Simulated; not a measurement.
# Sn4Ni4Gd3, PBE: a self-consistent calculation at fixed positions

Program: an electronic-structure code (development build), plane waves with its own PAW datasets. The cell is a known structure type with other elements put in, then strained and with its atoms displaced. It was generated, and needn't be a real material.

## Input

Lengths are in Å, energies in eV and positions fractional. Keys for the starting density, mixing and convergence are left out.

```yaml
crystal:
  lattice:
    - [-0.063555, 0.176204, 4.38208]
    - [0.199835, -6.759852, -0.273562]
    - [7.139586, 3.079833, -2.158931]
  atoms:
    - { symbol: Sn, position: [0.487389, 0.807576, 0.000284] }
    - { symbol: Sn, position: [0.531836, 0.189372, 0.994749] }
    - { symbol: Ni, position: [0.311306, 0.136312, 0.654824] }
    - { symbol: Ni, position: [0.683965, 0.849112, 0.345482] }
    - { symbol: Ni, position: [0.346349, 0.526525, 0.654858] }
    - { symbol: Ni, position: [0.679897, 0.499115, 0.342073] }
    - { symbol: Gd, position: [0.983167, 0.476368, 0.000787] }
    - { symbol: Gd, position: [0.121589, 0.134207, 0.273929] }
    - { symbol: Gd, position: [0.860013, 0.86296, 0.740051] }
    - { symbol: Sn, position: [0.188767, 0.716514, 0.426971] }
    - { symbol: Sn, position: [0.770397, 0.301938, 0.583189] }
kpoints:
  mp_grid: { grid: [4, 3, 3], shift: [0.0, 0.5, 0.5] }
magnetization:
  spin_polarized: false
scf:
  occupations: { method: fermi_dirac }
  lower_state_search: "off"
hamiltonian:
  pseudopotentials: { kind: paw }
  xc: pbe
basis:
  ecutwfc: 420
```

## Result

- Free energy: -75435.5110 eV per cell, -6857.7737 eV per atom (its zero depends on the PAW datasets)
- Energy extrapolated to zero smearing: -75434.2242 eV per cell
- Valence electrons: 182
- k-points at the start of the run: 19
- Spin: not polarised

Electrons near each atom are the smooth valence density's integral over a sphere (radii in Å: Sn 1.40, Ni 1.38, Gd 1.40). The spheres may overlap, only waves up to 11 Å⁻¹ are summed, and the values aren't ionic charges.

| Atom | Electrons |
|---|---|
| Sn 1 | 12.58 |
| Sn 2 | 12.68 |
| Ni 3 | 17.68 |
| Ni 4 | 17.73 |
| Ni 5 | 17.69 |
| Ni 6 | 17.74 |
| Gd 7 | 16.00 |
| Gd 8 | 15.91 |
| Gd 9 | 15.94 |
| Sn 10 | 12.61 |
| Sn 11 | 12.51 |

Long-wave Fourier components of the smooth valence density, as its integral over the cell times exp(-iG·r), in electrons:

| h k l | d, Å | Re | Im |
|---|---|---|---|
| 0 0 1 | 7.197 | -22.5 | 1.02 |
| 0 1 0 | 6.239 | -5.06 | 1.98 |
| 0 1 -1 | 5.971 | -3.84 | -4.60 |
| 1 0 -1 | 4.212 | -15.6 | 6.61 |
| 1 0 0 | 4.152 | -11.5 | 5.48 |
| 0 1 1 | 4.018 | 11.3 | -2.82 |
| 1 -1 0 | 3.807 | 10.9 | -1.68 |
| 0 1 -2 | 3.806 | 11.1 | -4.20 |
| 0 0 2 | 3.598 | -4.25 | 1.68 |
| 1 1 -1 | 3.540 | 9.85 | -3.32 |
| 1 -1 -1 | 3.443 | -22.3 | 5.08 |
| 0 2 -1 | 3.368 | -0.30 | 4.92 |
| 1 -1 1 | 3.292 | -21.2 | 2.77 |
| 1 0 -2 | 3.273 | 20.7 | -4.43 |

This state isn't known to be the ground state.
